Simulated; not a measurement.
# Pb4I4F4, PBE: a self-consistent calculation at fixed positions

Program: an electronic-structure code (development build), plane waves with its own PAW datasets. The cell is a slab in vacuum. It was generated, and needn't be a real material.

## Input

Lengths are in Å, energies in eV and positions fractional. Keys for the starting density, mixing and convergence are left out.

```yaml
crystal:
  lattice:
    - [4.261773, 0.0, 0.0]
    - [-0.090686, 8.659062, 0.0]
    - [0.0, 0.0, 18.017479]
  atoms:
    - { symbol: Pb, position: [0.167054, 0.150812, 0.189282] }
    - { symbol: Pb, position: [0.125842, 0.105402, 0.404009] }
    - { symbol: Pb, position: [0.704359, 0.827574, 0.05908] }
    - { symbol: Pb, position: [0.680285, 0.793743, 0.270044] }
    - { symbol: I, position: [0.202307, 0.607506, 0.183302] }
    - { symbol: I, position: [0.138982, 0.620771, 0.403984] }
    - { symbol: I, position: [0.762501, 0.352082, 0.06717] }
    - { symbol: I, position: [0.6281, 0.300679, 0.29416] }
    - { symbol: F, position: [0.295375, 0.963391, 0.06899] }
    - { symbol: F, position: [0.222238, 0.949077, 0.262262] }
    - { symbol: F, position: [0.697562, 0.938598, 0.172168] }
    - { symbol: F, position: [0.729272, 0.934877, 0.427831] }
kpoints:
  mp_grid: { grid: [4, 2, 1], shift: [0.5, 0.0, 0.0] }
magnetization:
  spin_polarized: false
scf:
  occupations: { method: fermi_dirac }
  lower_state_search: "off"
hamiltonian:
  pseudopotentials: { kind: paw }
  xc: pbe
basis:
  ecutwfc: 420
```

## Result

- Free energy: -80913.4504 eV per cell, -6742.7875 eV per atom (its zero depends on the PAW datasets)
- Energy extrapolated to zero smearing: -80913.4376 eV per cell
- Valence electrons: 152
- k-points at the start of the run: 4
- Spin: not polarised

Electrons near each atom are the smooth valence density's integral over a sphere (radii in Å: Pb 1.40, I 1.40, F 0.96). The spheres may overlap, only waves up to 11 Å⁻¹ are summed, and the values aren't ionic charges.

| Atom | Electrons |
|---|---|
| Pb 1 | 11.86 |
| Pb 2 | 11.73 |
| Pb 3 | 11.83 |
| Pb 4 | 11.91 |
| I 5 | 15.11 |
| I 6 | 15.06 |
| I 7 | 15.08 |
| I 8 | 15.08 |
| F 9 | 6.68 |
| F 10 | 6.71 |
| F 11 | 6.73 |
| F 12 | 6.61 |

Long-wave Fourier components of the smooth valence density, as the integral over the cell of the density times exp(-iG·r), in electrons:

| h k l | d, Å | Re | Im |
|---|---|---|---|
| 0 0 1 | 18.017 | 11.3 | -106 |
| 0 0 2 | 9.009 | -17.4 | -7.28 |
| 0 1 0 | 8.659 | 13.8 | 7.43 |
| 0 1 1 | 7.804 | 3.84 | -10.6 |
| 0 1 -1 | 7.804 | -4.40 | 7.49 |
| 0 1 2 | 6.243 | 0.18 | 0.95 |
| 0 1 -2 | 6.243 | -1.49 | 2.19 |
| 0 0 3 | 6.006 | 1.70 | -25.9 |
| 0 1 3 | 4.935 | 0.35 | -8.07 |
| 0 1 -3 | 4.935 | -5.00 | -5.90 |
| 0 0 4 | 4.504 | -3.32 | 2.61 |
| 0 2 0 | 4.330 | -5.99 | 4.40 |
| 1 0 0 | 4.261 | 5.47 | 2.71 |
| 0 2 1 | 4.210 | -5.82 | 33.0 |

This state isn't known to be the ground state.
